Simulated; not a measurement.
# Mo2Ge2Y2, PBE: a self-consistent calculation at fixed positions

Program: an electronic-structure code (development build), plane waves with its own PAW datasets. The cell is a known structure type with other elements put in, then strained and with its atoms displaced. It was generated, and needn't be a real material.

## Input

Lengths are in Å, energies in eV and positions fractional. Keys for the starting density, mixing and convergence are left out.

```yaml
crystal:
  lattice:
    - [4.081131, -0.120464, 0.137692]
    - [-0.120464, 4.1884, -0.084564]
    - [0.258958, -0.15904, 7.88397]
  atoms:
    - { symbol: Mo, position: [0.748395, 0.251063, 0.003906] }
    - { symbol: Mo, position: [0.254889, 0.737621, 0.998693] }
    - { symbol: Ge, position: [0.259222, 0.22133, 0.254864] }
    - { symbol: Ge, position: [0.740415, 0.76995, 0.745958] }
    - { symbol: "Y", position: [0.242986, 0.264555, 0.660563] }
    - { symbol: "Y", position: [0.750979, 0.762889, 0.338619] }
kpoints:
  mp_grid: { grid: [5, 4, 3], shift: [0.0, 0.0, 0.5] }
magnetization:
  spin_polarized: false
scf:
  occupations: { method: fermi_dirac }
  lower_state_search: "off"
hamiltonian:
  pseudopotentials: { kind: paw }
  xc: pbe
basis:
  ecutwfc: 420
```

## Result

- Free energy: -26201.3553 eV per cell, -4366.8926 eV per atom (its zero depends on the PAW datasets)
- Energy extrapolated to zero smearing: -26201.2539 eV per cell
- Valence electrons: 78
- k-points at the start of the run: 31
- Spin: not polarised

Electrons near each atom are the smooth valence density's integral over a sphere (radii in Å: Mo 1.40, Ge 1.40, Y 1.40). The spheres may overlap, only waves up to 11 Å⁻¹ are summed, and the values aren't ionic charges.

| Atom | Electrons |
|---|---|
| Mo 1 | 12.42 |
| Mo 2 | 12.42 |
| Ge 3 | 13.04 |
| Ge 4 | 13.03 |
| Y 5 | 8.86 |
| Y 6 | 8.87 |

Long-wave Fourier components of the smooth valence density, as its integral over the cell times exp(-iG·r), in electrons:

| h k l | d, Å | Re | Im |
|---|---|---|---|
| 0 0 1 | 7.867 | 14.5 | -0.23 |
| 0 1 0 | 4.181 | 2.53 | 0.07 |
| 1 0 0 | 4.070 | -1.36 | 0.01 |
| 0 0 2 | 3.933 | -8.78 | -0.23 |
| 0 1 -1 | 3.751 | 9.82 | 1.62 |
| 1 0 1 | 3.714 | -10.8 | 0.27 |
| 0 1 1 | 3.636 | -11.5 | -1.48 |
| 1 0 -1 | 3.523 | 9.72 | -0.10 |
| 1 -1 0 | 3.002 | 14.0 | 1.30 |
| 1 0 2 | 2.925 | -6.75 | -0.23 |
| 0 1 -2 | 2.920 | 4.89 | -0.98 |
| 1 -1 1 | 2.877 | -24.6 | 0.35 |
| 1 1 0 | 2.837 | -13.9 | 0.48 |
| 0 1 2 | 2.813 | -11.4 | 0.64 |

This state isn't known to be the ground state.
